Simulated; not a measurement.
# Er4Ge8B4, a composed functional: a self-consistent calculation at fixed positions

Program: an electronic-structure code (development build), plane waves with its own PAW datasets. The cell is a known structure type with other elements put in, then strained and with its atoms displaced. It was generated, and needn't be a real material.

## Input

Lengths are in Å, energies in eV and positions fractional. Keys for the starting density, mixing and convergence are left out.

```yaml
crystal:
  lattice:
    - [0.113828, 8.540015, 0.040922]
    - [4.096729, 0.05555, -0.009832]
    - [2.124089, 4.259576, -7.910171]
  atoms:
    - { symbol: Er, position: [0.711464, 0.214517, 0.590006] }
    - { symbol: Er, position: [0.290726, 0.784327, 0.430535] }
    - { symbol: Er, position: [0.254905, 0.018974, 0.00848] }
    - { symbol: Er, position: [0.761599, 0.020136, 0.959505] }
    - { symbol: Ge, position: [0.343269, 0.154451, 0.609392] }
    - { symbol: Ge, position: [0.026113, 0.233837, 0.581858] }
    - { symbol: Ge, position: [0.643299, 0.816221, 0.398872] }
    - { symbol: Ge, position: [0.97671, 0.75117, 0.377255] }
    - { symbol: Ge, position: [0.933924, 0.457355, 0.169097] }
    - { symbol: Ge, position: [0.079596, 0.565865, 0.83243] }
    - { symbol: Ge, position: [0.606817, 0.5579, 0.830574] }
    - { symbol: Ge, position: [0.421479, 0.404275, 0.158935] }
    - { symbol: B, position: [0.614195, 0.305819, 0.290157] }
    - { symbol: B, position: [0.121275, 0.348404, 0.301751] }
    - { symbol: B, position: [0.401543, 0.659222, 0.708311] }
    - { symbol: B, position: [0.891327, 0.657756, 0.707502] }
kpoints:
  mp_grid: { grid: [3, 5, 3], shift: [0.0, 0.0, 0.5] }
magnetization:
  spin_polarized: false
scf:
  occupations: { method: fermi_dirac }
  lower_state_search: "off"
hamiltonian:
  pseudopotentials: { kind: paw }
  xc: { exchange: { slater: 0.27, rpw86: 0.73 }, correlation: pbe }
basis:
  ecutwfc: 420
```

## Result

- Free energy: -83126.8759 eV per cell, -5195.4297 eV per atom (its zero depends on the PAW datasets)
- Energy extrapolated to zero smearing: -83125.8824 eV per cell
- Valence electrons: 212
- k-points at the start of the run: 23
- Spin: not polarised

Electrons near each atom are the smooth valence density's integral over a sphere (radii in Å: Er 1.40, Ge 1.40, B 1.15). The spheres may overlap, only waves up to 11 Å⁻¹ are summed, and the values aren't ionic charges.

| Atom | Electrons |
|---|---|
| Er 1 | 20.27 |
| Er 2 | 20.21 |
| Er 3 | 19.99 |
| Er 4 | 20.04 |
| Ge 5 | 13.05 |
| Ge 6 | 13.24 |
| Ge 7 | 13.08 |
| Ge 8 | 13.21 |
| Ge 9 | 12.90 |
| Ge 10 | 12.89 |
| Ge 11 | 13.20 |
| Ge 12 | 13.02 |
| B 13 | 2.48 |
| B 14 | 2.68 |
| B 15 | 2.48 |
| B 16 | 2.63 |

Long-wave Fourier components of the smooth valence density, as its integral over the cell times exp(-iG·r), in electrons:

| h k l | d, Å | Re | Im |
|---|---|---|---|
| 0 0 1 | 7.925 | -13.7 | 4.65 |
| 1 0 0 | 7.547 | 2.75 | 0.15 |
| 1 0 1 | 7.486 | -10.8 | -0.89 |
| 1 0 -1 | 4.512 | 11.8 | 3.13 |
| 1 0 2 | 4.473 | -7.94 | -3.69 |
| 2 0 1 | 4.269 | 16.3 | -9.09 |
| 0 1 1 | 3.970 | 17.8 | -0.76 |
| 0 0 2 | 3.963 | 32.7 | 4.99 |
| 0 1 0 | 3.961 | 8.72 | -4.06 |
| 2 0 0 | 3.774 | -25.0 | 0.10 |
| 2 0 2 | 3.743 | -18.6 | -1.07 |
| 1 1 1 | 3.732 | -5.74 | 10.6 |
| 1 -1 0 | 3.655 | -19.3 | -5.28 |
| 1 1 2 | 3.377 | 1.63 | -8.84 |

This state isn't known to be the ground state.
